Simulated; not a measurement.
# AlN, PBE: a self-consistent calculation at fixed positions

Program: an electronic-structure code (development build), plane waves with its own PAW datasets. The cell is a known structure type with other elements put in, at an estimated volume. It was generated, and needn't be a real material.

## Input

Lengths are in Å, energies in eV and positions fractional. Keys for the starting density, mixing and convergence are left out.

```yaml
crystal:
  lattice:
    - [0.0, 2.177729, 2.177729]
    - [2.177729, 0.0, 2.177729]
    - [2.177729, 2.177729, 0.0]
  atoms:
    - { symbol: Al, position: [0.0, 0.0, 0.0] }
    - { symbol: "N", position: [0.5, 0.5, 0.5] }
kpoints:
  mp_grid: { grid: [7, 7, 7], shift: [0.0, 0.0, 0.0] }
magnetization:
  spin_polarized: false
scf:
  occupations: { method: fermi_dirac }
  lower_state_search: "off"
hamiltonian:
  pseudopotentials: { kind: paw }
  xc: pbe
basis:
  ecutwfc: 420
```

## Result

- Free energy: -923.4398 eV per cell, -461.7199 eV per atom (its zero depends on the PAW datasets)
- Energy extrapolated to zero smearing: -923.4398 eV per cell
- Valence electrons: 8
- k-points at the start of the run: 20
- Spin: not polarised

Electrons near each atom are the smooth valence density's integral over a sphere (radii in Å: Al 1.40, N 1.02). The spheres may overlap, only waves up to 11 Å⁻¹ are summed, and the values aren't ionic charges.

| Atom | Electrons |
|---|---|
| Al 1 | 2.38 |
| N 2 | 4.92 |

Long-wave Fourier components of the smooth valence density, as its integral over the cell times exp(-iG·r), in electrons:

| h k l | d, Å | Re | Im |
|---|---|---|---|
| 0 0 1 | 2.515 | -2.82 | 0.00 |
| 0 1 0 | 2.515 | -2.82 | 0.00 |
| 1 0 0 | 2.515 | -2.82 | 0.00 |
| 1 1 1 | 2.515 | -2.82 | 0.00 |
| 0 1 1 | 2.178 | 2.34 | 0.00 |
| 1 0 1 | 2.178 | 2.34 | 0.00 |
| 1 1 0 | 2.178 | 2.34 | 0.00 |
| 0 1 -1 | 1.540 | 0.94 | 0.00 |
| 1 0 -1 | 1.540 | 0.94 | 0.00 |
| 1 1 2 | 1.540 | 0.94 | 0.00 |
| 1 2 1 | 1.540 | 0.94 | 0.00 |
| 1 -1 0 | 1.540 | 0.94 | 0.00 |
| 2 1 1 | 1.540 | 0.94 | 0.00 |
| 0 1 2 | 1.313 | -0.67 | 0.00 |

This state isn't known to be the ground state.
